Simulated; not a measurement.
# Mg2Si, r2SCAN: a self-consistent calculation at fixed positions

Program: an electronic-structure code (development build), plane waves with its own PAW datasets. The cell is a slab in vacuum. It was generated, and needn't be a real material.

## Input

Lengths are in Å, energies in eV and positions fractional. Keys for the starting density, mixing and convergence are left out.

```yaml
crystal:
  lattice:
    - [7.842743, 0.0, 0.0]
    - [1.13774, 4.441809, 0.0]
    - [0.0, 0.0, 18.51838544]
  atoms:
    - { symbol: Mg, position: [0.057272, 0.432406, 0.50220389] }
    - { symbol: Mg, position: [0.328326, 0.773701, 0.4590033] }
    - { symbol: Si, position: [0.464703, 0.234263, 0.5409967] }
kpoints:
  mp_grid: { grid: [3, 4, 1], shift: [0.0, 0.5, 0.0] }
magnetization:
  spin_polarized: false
scf:
  occupations: { method: fermi_dirac }
  lower_state_search: "off"
hamiltonian:
  pseudopotentials: { kind: paw }
  xc: r2scan
efield:
  axis: 3
  dipole_correction: true
  amplitude: -0.107
basis:
  ecutwfc: 500
```

## Result

- Free energy: -4486.9015 eV per cell, -1495.6338 eV per atom (its zero depends on the PAW datasets)
- Energy extrapolated to zero smearing: -4486.8132 eV per cell
- Valence electrons: 24
- k-points at the start of the run: 6
- Spin: not polarised

Electrons near each atom are the smooth valence density's integral over a sphere (radii in Å: Mg 1.40, Si 1.40). The spheres may overlap, only waves up to 11 Å⁻¹ are summed, and the values aren't ionic charges.

| Atom | Electrons |
|---|---|
| Mg 1 | 8.63 |
| Mg 2 | 8.70 |
| Si 3 | 2.70 |

Long-wave Fourier components of the smooth valence density, as its integral over the cell times exp(-iG·r), in electrons:

| h k l | d, Å | Re | Im |
|---|---|---|---|
| 0 0 1 | 18.518 | -23.1 | -1.31 |
| 0 0 2 | 9.259 | 20.7 | 2.59 |
| 1 0 0 | 7.598 | 0.85 | -12.1 |
| 1 0 1 | 7.029 | -2.92 | 12.1 |
| 1 0 -1 | 7.029 | 0.57 | 11.3 |
| 0 0 3 | 6.173 | -17.4 | -3.78 |
| 1 0 2 | 5.873 | 5.35 | -11.3 |
| 1 0 -2 | 5.873 | -1.27 | -9.57 |
| 1 0 3 | 4.791 | -7.77 | 10.2 |
| 1 0 -3 | 4.791 | 1.35 | 7.23 |
| 0 0 4 | 4.630 | 13.8 | 4.78 |
| 0 1 0 | 4.442 | -5.92 | 2.41 |
| 1 1 0 | 4.331 | -2.26 | -3.17 |
| 0 1 1 | 4.319 | 8.43 | -2.63 |

This state isn't known to be the ground state.
